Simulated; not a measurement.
# Pr2Ge2Ru2, PBE +U: a self-consistent calculation at fixed positions

Program: an electronic-structure code (development build), plane waves with its own PAW datasets. The cell is a known structure type with other elements put in, at an estimated volume. It was generated, and needn't be a real material.

## Input

Lengths are in Å, energies in eV and positions fractional. Keys for the starting density, mixing and convergence are left out.

```yaml
crystal:
  lattice:
    - [4.30473837, 0.0, 0.0]
    - [0.0, 4.30473837, 0.0]
    - [0.0, 0.0, 6.98173723]
  atoms:
    - { symbol: Pr, position: [0.25, 0.25, 0.679], spin: 2.0 }
    - { symbol: Pr, position: [0.75, 0.75, 0.321], spin: 2.0 }
    - { symbol: Ge, position: [0.25, 0.25, 0.175] }
    - { symbol: Ge, position: [0.75, 0.75, 0.825] }
    - { symbol: Ru, position: [0.75, 0.25, 0.0], spin: 2.0 }
    - { symbol: Ru, position: [0.25, 0.75, 0.0], spin: 2.0 }
kpoints:
  mp_grid: { grid: [4, 4, 3], shift: [0.5, 0.5, 0.5] }
magnetization:
  spin_polarized: true
scf:
  occupations: { method: fermi_dirac }
hamiltonian:
  pseudopotentials: { kind: paw }
  xc: pbe
  hubbard:
    projectors: all-electron-ortho-atomic
    sites: [{ species: Pr, l: f, u_eff: 5.1 }]
basis:
  ecutwfc: 420
```

## Result

- Free energy: -34218.9469 eV per cell, -5703.1578 eV per atom (its zero depends on the PAW datasets)
- Energy extrapolated to zero smearing: -34218.8716 eV per cell
- Valence electrons: 86
- k-points at the start of the run: 24 (the crystal's symmetry wasn't imposed)
- Spin: collinear
- Total spin moment of the cell: about 4.5 μB

Electrons near each atom are the smooth valence density's integral over a sphere (radii in Å: Pr 1.40, Ge 1.40, Ru 1.40). The spheres may overlap, only waves up to 11 Å⁻¹ are summed, and the values aren't ionic charges. The spin moments are the program's own, from other spheres that don't overlap.

| Atom | Electrons | Spin moment, μB |
|---|---|---|
| Pr 1 | 10.40 | 2.06 |
| Pr 2 | 10.40 | 2.06 |
| Ge 3 | 13.41 | -0.01 |
| Ge 4 | 13.41 | -0.01 |
| Ru 5 | 15.37 | -0.02 |
| Ru 6 | 15.37 | -0.02 |

Long-wave Fourier components of the smooth valence density, as its integral over the cell times exp(-iG·r), in electrons:

| h k l | d, Å | Re | Im |
|---|---|---|---|
| 0 0 1 | 6.982 | 31.5 | 0.00 |
| 0 1 1 | 3.664 | -6.30 | 0.00 |
| 0 1 -1 | 3.664 | 6.30 | 0.00 |
| 1 0 1 | 3.664 | -6.30 | 0.00 |
| 1 0 -1 | 3.664 | 6.30 | 0.00 |
| 0 0 2 | 3.491 | 0.81 | 0.00 |
| 1 1 0 | 3.044 | -11.3 | 0.00 |
| 1 -1 0 | 3.044 | 11.3 | 0.00 |
| 1 1 1 | 2.790 | 14.0 | 0.00 |
| 1 1 -1 | 2.790 | 14.0 | 0.00 |
| 1 -1 1 | 2.790 | -14.0 | 0.00 |
| 1 -1 -1 | 2.790 | -14.0 | 0.00 |
| 0 1 2 | 2.711 | -22.0 | 0.00 |
| 0 1 -2 | 2.711 | 22.0 | 0.00 |

This state isn't known to be the ground state. An open f shell has many self-consistent states, and a run often ends in a higher one.
